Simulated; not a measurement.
# GeRbI3, r2SCAN: a self-consistent calculation at fixed positions

Program: an electronic-structure code (development build), plane waves with its own PAW datasets. The cell is strained, with displaced atoms. It was generated, and needn't be a real material.

## Input

Lengths are in Å, energies in eV and positions fractional. Keys for the starting density, mixing and convergence are left out.

```yaml
crystal:
  lattice:
    - [5.960211, 0.00442, -0.000193]
    - [0.00442, 5.946373, -0.001055]
    - [-0.000193, -0.001055, 5.96821]
  atoms:
    - { symbol: Ge, position: [0.00077, 0.011043, 0.980785] }
    - { symbol: Rb, position: [0.457186, 0.509412, 0.519702] }
    - { symbol: I, position: [0.518187, 0.980415, 0.03076] }
    - { symbol: I, position: [0.976001, 0.494319, 0.040153] }
    - { symbol: I, position: [0.988011, 0.059491, 0.506999] }
kpoints:
  mp_grid: { grid: [3, 3, 3], shift: [0.5, 0.5, 0.0] }
magnetization:
  spin_polarized: false
scf:
  occupations: { method: gaussian, width: 0.189 }
  lower_state_search: "off"
hamiltonian:
  pseudopotentials: { kind: paw }
  xc: r2scan
basis:
  ecutwfc: 500
```

## Result

- Free energy: -30169.0785 eV per cell, -6033.8157 eV per atom (its zero depends on the PAW datasets)
- Energy extrapolated to zero smearing: -30169.0785 eV per cell
- Valence electrons: 74
- k-points at the start of the run: 14
- Spin: not polarised

Electrons near each atom are the smooth valence density's integral over a sphere (radii in Å: Ge 1.40, Rb 1.40, I 1.40). The spheres may overlap, only waves up to 11 Å⁻¹ are summed, and the values aren't ionic charges.

| Atom | Electrons |
|---|---|
| Ge 1 | 12.44 |
| Rb 2 | 7.42 |
| I 3 | 15.10 |
| I 4 | 15.10 |
| I 5 | 15.09 |

Long-wave Fourier components of the smooth valence density, as the integral over the cell of the density times exp(-iG·r), in electrons:

| h k l | d, Å | Re | Im |
|---|---|---|---|
| 0 0 1 | 5.968 | 19.3 | -3.51 |
| 1 0 0 | 5.960 | 20.1 | 3.06 |
| 0 1 0 | 5.946 | 18.9 | -4.52 |
| 1 0 -1 | 4.218 | 2.60 | 3.27 |
| 1 0 1 | 4.217 | 4.42 | 4.32 |
| 0 1 -1 | 4.213 | 4.38 | 2.75 |
| 1 1 0 | 4.213 | 3.49 | -5.87 |
| 0 1 1 | 4.212 | 5.28 | 6.60 |
| 1 -1 0 | 4.207 | 2.85 | 9.64 |
| 1 1 -1 | 3.442 | -26.7 | -7.80 |
| 1 1 1 | 3.441 | -27.6 | 6.65 |
| 1 -1 1 | 3.439 | -26.5 | 2.72 |
| 1 -1 -1 | 3.438 | -25.9 | -11.6 |
| 0 0 2 | 2.984 | 41.4 | -8.29 |

This state isn't known to be the ground state.
